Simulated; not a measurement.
# SrBi2O6C, r2SCAN: a self-consistent calculation at fixed positions

Program: an electronic-structure code (development build), plane waves with its own PAW datasets. The cell is a crystal's, with a point defect. It was generated, and needn't be a real material.

## Input

Lengths are in Å, energies in eV and positions fractional. Keys for the starting density, mixing and convergence are left out.

```yaml
crystal:
  lattice:
    - [2.885861, 4.95781, 0.032029]
    - [-2.810313, 4.914193, 0.036102]
    - [-0.003925, 0.037911, 5.473492]
  atoms:
    - { symbol: Sr, position: [0.068627, 0.960868, 0.061753] }
    - { symbol: Bi, position: [0.327621, 0.318187, 0.48158] }
    - { symbol: Bi, position: [0.706923, 0.625529, 0.527256] }
    - { symbol: O, position: [0.61734, 0.394305, 0.275928] }
    - { symbol: O, position: [0.014261, 0.62242, 0.293131] }
    - { symbol: O, position: [0.338688, 0.040482, 0.270134] }
    - { symbol: O, position: [0.050912, 0.339268, 0.766707] }
    - { symbol: O, position: [0.331475, 0.657658, 0.714274] }
    - { symbol: O, position: [0.600304, 0.017802, 0.69427] }
    - { symbol: C, position: [0.642728, 0.705112, 0.007508] }
kpoints:
  mp_grid: { grid: [4, 4, 4], shift: [0.0, 0.5, 0.0] }
magnetization:
  spin_polarized: false
scf:
  occupations: { method: fermi_dirac }
  lower_state_search: "off"
hamiltonian:
  pseudopotentials: { kind: paw }
  xc: r2scan
basis:
  ecutwfc: 500
```

## Result

- Free energy: -32028.4061 eV per cell, -3202.8406 eV per atom (its zero depends on the PAW datasets)
- Energy extrapolated to zero smearing: -32028.3259 eV per cell
- Valence electrons: 80
- k-points at the start of the run: 32
- Spin: not polarised

Electrons near each atom are the smooth valence density's integral over a sphere (radii in Å: Sr 1.40, Bi 1.40, O 0.95, C 1.06). The spheres may overlap, only waves up to 11 Å⁻¹ are summed, and the values aren't ionic charges.

| Atom | Electrons |
|---|---|
| Sr 1 | 8.14 |
| Bi 2 | 13.27 |
| Bi 3 | 12.84 |
| O 4 | 5.61 |
| O 5 | 5.70 |
| O 6 | 5.75 |
| O 7 | 5.59 |
| O 8 | 5.53 |
| O 9 | 5.65 |
| C 10 | 2.90 |

Long-wave Fourier components of the smooth valence density, as its integral over the cell times exp(-iG·r), in electrons:

| h k l | d, Å | Re | Im |
|---|---|---|---|
| 0 0 1 | 5.473 | -18.8 | -2.42 |
| 1 0 0 | 4.966 | -7.13 | -4.50 |
| 1 1 0 | 4.935 | -12.1 | -4.12 |
| 0 1 0 | 4.901 | -9.94 | 0.84 |
| 1 1 1 | 3.691 | 15.5 | -7.23 |
| 1 0 1 | 3.688 | 10.5 | -2.90 |
| 1 0 -1 | 3.668 | 13.6 | 0.74 |
| 0 1 1 | 3.666 | 12.5 | 3.18 |
| 1 1 -1 | 3.640 | 12.8 | -1.67 |
| 0 1 -1 | 3.636 | 15.9 | 4.89 |
| 2 1 0 | 2.868 | 8.52 | -1.77 |
| 1 -1 0 | 2.848 | 8.28 | -7.05 |
| 1 2 0 | 2.830 | 6.80 | 5.31 |
| 0 0 2 | 2.736 | -4.45 | -2.95 |

This state isn't known to be the ground state.
